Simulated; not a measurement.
# La2CoP4, BLYP: a self-consistent calculation at fixed positions

Program: an electronic-structure code (development build), plane waves with its own PAW datasets. The cell is a known structure type with other elements put in, then strained and with its atoms displaced. It was generated, and needn't be a real material.

## Input

Lengths are in Å, energies in eV and positions fractional. Keys for the starting density, mixing and convergence are left out.

```yaml
crystal:
  lattice:
    - [0.001469, 4.392347, 0.012427]
    - [4.411007, 0.001469, 0.006221]
    - [2.196071, 2.176599, -7.196897]
  atoms:
    - { symbol: La, position: [0.385129, 0.3684, 0.268229] }
    - { symbol: La, position: [0.625954, 0.650817, 0.728825] }
    - { symbol: Co, position: [0.037688, 0.021162, 0.976942] }
    - { symbol: P, position: [0.487131, 0.004408, 0.000986] }
    - { symbol: P, position: [0.005565, 0.527041, 0.008374] }
    - { symbol: P, position: [0.169646, 0.184778, 0.648782] }
    - { symbol: P, position: [0.819568, 0.803029, 0.349447] }
kpoints:
  mp_grid: { grid: [4, 4, 3], shift: [0.5, 0.0, 0.5] }
magnetization:
  spin_polarized: false
scf:
  occupations: { method: fermi_dirac }
  lower_state_search: "off"
hamiltonian:
  pseudopotentials: { kind: paw }
  xc: blyp
basis:
  ecutwfc: 420
```

## Result

- Free energy: -20715.4194 eV per cell, -2959.3456 eV per atom (its zero depends on the PAW datasets)
- Energy extrapolated to zero smearing: -20715.3198 eV per cell
- Valence electrons: 59
- k-points at the start of the run: 24
- Spin: not polarised

Electrons near each atom are the smooth valence density's integral over a sphere (radii in Å: La 1.40, Co 1.39, P 1.39). The spheres may overlap, only waves up to 11 Å⁻¹ are summed, and the values aren't ionic charges.

| Atom | Electrons |
|---|---|
| La 1 | 8.34 |
| La 2 | 8.32 |
| Co 3 | 17.41 |
| P 4 | 4.93 |
| P 5 | 4.85 |
| P 6 | 4.49 |
| P 7 | 4.42 |

Long-wave Fourier components of the smooth valence density, as its integral over the cell times exp(-iG·r), in electrons:

| h k l | d, Å | Re | Im |
|---|---|---|---|
| 0 0 1 | 7.206 | 17.0 | 2.00 |
| 0 1 0 | 4.221 | 8.56 | -0.92 |
| 0 1 1 | 4.215 | 9.04 | 1.35 |
| 1 0 0 | 4.208 | 7.60 | -3.35 |
| 1 0 1 | 4.195 | 9.66 | -1.51 |
| 0 0 2 | 3.603 | 6.41 | 3.43 |
| 0 1 -1 | 3.254 | 16.2 | -4.10 |
| 1 0 -1 | 3.251 | 14.9 | -5.52 |
| 0 1 2 | 3.245 | 16.0 | 2.06 |
| 1 0 2 | 3.233 | 16.8 | -0.09 |
| 1 1 1 | 3.113 | 21.1 | -2.92 |
| 1 -1 0 | 3.111 | 21.3 | -1.66 |
| 1 1 0 | 2.864 | 5.55 | -4.38 |
| 1 -1 -1 | 2.859 | 7.12 | -3.57 |

This state isn't known to be the ground state.
